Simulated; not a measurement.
# V2F6, r2SCAN: a self-consistent calculation at fixed positions

Program: an electronic-structure code (development build), plane waves with its own PAW datasets. The cell is a known structure type with other elements put in, at an estimated volume. It was generated, and needn't be a real material.

## Input

Lengths are in Å, energies in eV and positions fractional. Keys for the starting density, mixing and convergence are left out.

```yaml
crystal:
  lattice:
    - [4.95514092, 0.0, 0.0]
    - [-2.47757097, 4.29128533, 0.0]
    - [-2.47757097, 1.43042844, 4.58701684]
  atoms:
    - { symbol: V, position: [0.0, 0.0, 0.0] }
    - { symbol: V, position: [0.5, 0.5, 0.5] }
    - { symbol: F, position: [0.1092, 0.25, 0.25] }
    - { symbol: F, position: [0.75, 0.6092, 0.25] }
    - { symbol: F, position: [0.3908, 0.8908, 0.25] }
    - { symbol: F, position: [0.8908, 0.75, 0.75] }
    - { symbol: F, position: [0.25, 0.3908, 0.75] }
    - { symbol: F, position: [0.6092, 0.1092, 0.75] }
kpoints:
  mp_grid: { grid: [5, 5, 4], shift: [0.5, 0.5, 0.0] }
magnetization:
  spin_polarized: false
scf:
  occupations: { method: fermi_dirac }
  lower_state_search: "off"
hamiltonian:
  pseudopotentials: { kind: paw }
  xc: r2scan
basis:
  ecutwfc: 500
```

## Result

- Free energy: -10698.8373 eV per cell, -1337.3547 eV per atom (its zero depends on the PAW datasets)
- Energy extrapolated to zero smearing: -10698.6266 eV per cell
- Valence electrons: 68
- k-points at the start of the run: 33
- Spin: not polarised

Electrons near each atom are the smooth valence density's integral over a sphere (radii in Å: V 1.40, F 0.96). The spheres may overlap, only waves up to 11 Å⁻¹ are summed, and the values aren't ionic charges.

| Atom | Electrons |
|---|---|
| V 1 | 12.67 |
| V 2 | 12.67 |
| F 3 | 6.75 |
| F 4 | 6.75 |
| F 5 | 6.75 |
| F 6 | 6.75 |
| F 7 | 6.75 |
| F 8 | 6.75 |

Long-wave Fourier components of the smooth valence density, as its integral over the cell times exp(-iG·r), in electrons:

| h k l | d, Å | Re | Im |
|---|---|---|---|
| 0 1 1 | 3.641 | 21.4 | 0.00 |
| 1 -1 0 | 3.641 | 21.4 | 0.00 |
| 1 0 -1 | 3.641 | 21.4 | 0.00 |
| 0 1 -1 | 2.684 | 12.3 | 0.00 |
| 1 0 1 | 2.684 | 12.3 | 0.00 |
| 1 -1 -2 | 2.684 | 12.3 | 0.00 |
| 0 0 2 | 2.293 | -14.1 | 0.00 |
| 1 1 1 | 2.180 | -22.0 | 0.00 |
| 1 -2 0 | 2.180 | -22.0 | 0.00 |
| 1 1 -1 | 2.180 | 22.0 | 0.00 |
| 1 -2 -2 | 2.180 | 22.0 | 0.00 |
| 2 -1 0 | 2.180 | 22.0 | 0.00 |
| 2 -1 -2 | 2.180 | -22.0 | 0.00 |
| 0 2 0 | 2.048 | 6.78 | 0.00 |

This state isn't known to be the ground state.
